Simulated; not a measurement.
# Zr4O4S4Se, r2SCAN: a self-consistent calculation at fixed positions

Program: an electronic-structure code (development build), plane waves with its own PAW datasets. The cell is a crystal's, with a point defect. It was generated, and needn't be a real material.

## Input

Lengths are in Å, energies in eV and positions fractional. Keys for the starting density, mixing and convergence are left out.

```yaml
crystal:
  lattice:
    - [5.912229, 0.112499, 0.082568]
    - [0.112499, 5.676651, -0.030804]
    - [0.082568, -0.030804, 5.880678]
  atoms:
    - { symbol: Zr, position: [0.273711, 0.313684, 0.285585] }
    - { symbol: Zr, position: [0.205416, 0.666258, 0.807162] }
    - { symbol: Zr, position: [0.748698, 0.214364, 0.678319] }
    - { symbol: Zr, position: [0.728114, 0.802801, 0.18765] }
    - { symbol: O, position: [0.938944, 0.947747, 0.917818] }
    - { symbol: O, position: [0.580778, 0.072136, 0.401393] }
    - { symbol: O, position: [0.430922, 0.55768, 0.093598] }
    - { symbol: O, position: [0.07314, 0.420862, 0.563023] }
    - { symbol: S, position: [0.577396, 0.587483, 0.618682] }
    - { symbol: S, position: [0.946753, 0.419709, 0.047752] }
    - { symbol: S, position: [0.114695, 0.927246, 0.40331] }
    - { symbol: S, position: [0.416199, 0.067744, 0.922926] }
    - { symbol: Se, position: [0.2908, 0.72593, 0.218105] }
kpoints:
  mp_grid: { grid: [3, 3, 3], shift: [0.0, 0.0, 0.0] }
magnetization:
  spin_polarized: false
scf:
  occupations: { method: fermi_dirac, width: 0.0168 }
  lower_state_search: "off"
hamiltonian:
  pseudopotentials: { kind: paw }
  xc: r2scan
total_charge: 2
basis:
  ecutwfc: 500
```

## Result

- Free energy: -28185.5535 eV per cell, -2168.1195 eV per atom (its zero depends on the PAW datasets)
- Energy extrapolated to zero smearing: -28185.5504 eV per cell
- Valence electrons: 110
- k-points at the start of the run: 14
- Spin: not polarised

Electrons near each atom are the smooth valence density's integral over a sphere (radii in Å: Zr 1.40, O 0.95, S 1.32, Se 1.40). The spheres may overlap, only waves up to 11 Å⁻¹ are summed, and the values aren't ionic charges.

| Atom | Electrons |
|---|---|
| Zr 1 | 10.30 |
| Zr 2 | 10.03 |
| Zr 3 | 9.83 |
| Zr 4 | 9.83 |
| O 5 | 5.61 |
| O 6 | 5.69 |
| O 7 | 6.38 |
| O 8 | 5.69 |
| S 9 | 5.48 |
| S 10 | 5.50 |
| S 11 | 5.98 |
| S 12 | 5.38 |
| Se 13 | 18.13 |

Long-wave Fourier components of the smooth valence density, as its integral over the cell times exp(-iG·r), in electrons:

| h k l | d, Å | Re | Im |
|---|---|---|---|
| 1 0 0 | 5.907 | -3.67 | -15.2 |
| 0 0 1 | 5.879 | 4.77 | -14.4 |
| 0 1 0 | 5.673 | -4.80 | 12.0 |
| 1 0 1 | 4.227 | -13.2 | 6.27 |
| 1 1 0 | 4.174 | 11.2 | 11.9 |
| 1 0 -1 | 4.109 | 14.3 | -13.4 |
| 0 1 -1 | 4.106 | -12.6 | 14.1 |
| 0 1 1 | 4.059 | 11.5 | 12.9 |
| 1 -1 0 | 4.014 | -12.5 | 16.4 |
| 1 1 1 | 3.422 | 4.65 | 8.49 |
| 1 1 -1 | 3.385 | 5.80 | -7.01 |
| 1 -1 1 | 3.358 | 10.8 | -7.74 |
| 1 -1 -1 | 3.274 | -1.10 | 9.73 |
| 2 0 0 | 2.954 | -14.6 | 0.30 |

This state isn't known to be the ground state.
